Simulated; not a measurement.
# Nd4, PBE: a self-consistent calculation at fixed positions

Program: an electronic-structure code (development build), plane waves with its own PAW datasets. The cell is strained, with displaced atoms. It was generated, and needn't be a real material.

## Input

Lengths are in Å, energies in eV and positions fractional. Keys for the starting density, mixing and convergence are left out.

```yaml
crystal:
  lattice:
    - [1.865879, 3.280357, 0.015989]
    - [-1.844083, 3.267773, 0.005626]
    - [0.033428, 0.040255, 12.096518]
  atoms:
    - { symbol: Nd, position: [0.026338, 0.060799, 0.004393] }
    - { symbol: Nd, position: [0.188717, 0.878777, 0.494399] }
    - { symbol: Nd, position: [0.398455, 0.208499, 0.745118] }
    - { symbol: Nd, position: [0.646912, 0.711536, 0.276728] }
kpoints:
  mp_grid: { grid: [6, 6, 2], shift: [0.5, 0.0, 0.0] }
magnetization:
  spin_polarized: false
scf:
  occupations: { method: fermi_dirac }
  lower_state_search: "off"
hamiltonian:
  pseudopotentials: { kind: paw }
  xc: pbe
basis:
  ecutwfc: 420
```

## Result

- Free energy: -29317.0301 eV per cell, -7329.2575 eV per atom (its zero depends on the PAW datasets)
- Energy extrapolated to zero smearing: -29315.9099 eV per cell
- Valence electrons: 56
- k-points at the start of the run: 36
- Spin: not polarised

Electrons near each atom are the smooth valence density's integral over a sphere (radii in Å: Nd 1.40). The spheres may overlap, only waves up to 11 Å⁻¹ are summed, and the values aren't ionic charges.

| Atom | Electrons |
|---|---|
| Nd 1 | 11.50 |
| Nd 2 | 11.59 |
| Nd 3 | 11.52 |
| Nd 4 | 11.57 |

Long-wave Fourier components of the smooth valence density, as its integral over the cell times exp(-iG·r), in electrons:

| h k l | d, Å | Re | Im |
|---|---|---|---|
| 0 0 1 | 12.096 | -2.64 | -0.66 |
| 0 0 2 | 6.048 | 0.62 | 3.26 |
| 0 0 3 | 4.032 | 5.14 | -2.77 |
| 1 1 0 | 3.274 | 2.55 | -7.86 |
| 1 0 0 | 3.237 | -0.37 | -6.35 |
| 0 1 0 | 3.219 | 11.8 | 2.33 |
| 1 1 1 | 3.166 | -9.34 | -1.44 |
| 1 1 -1 | 3.155 | 10.3 | 1.57 |
| 1 0 1 | 3.133 | 14.2 | 2.75 |
| 1 0 -1 | 3.121 | -4.08 | 6.07 |
| 0 1 -1 | 3.111 | -11.6 | -11.1 |
| 0 1 1 | 3.109 | 14.8 | -5.15 |
| 0 0 4 | 3.024 | 24.5 | -3.06 |
| 1 1 2 | 2.887 | 21.3 | -5.95 |

This state isn't known to be the ground state.
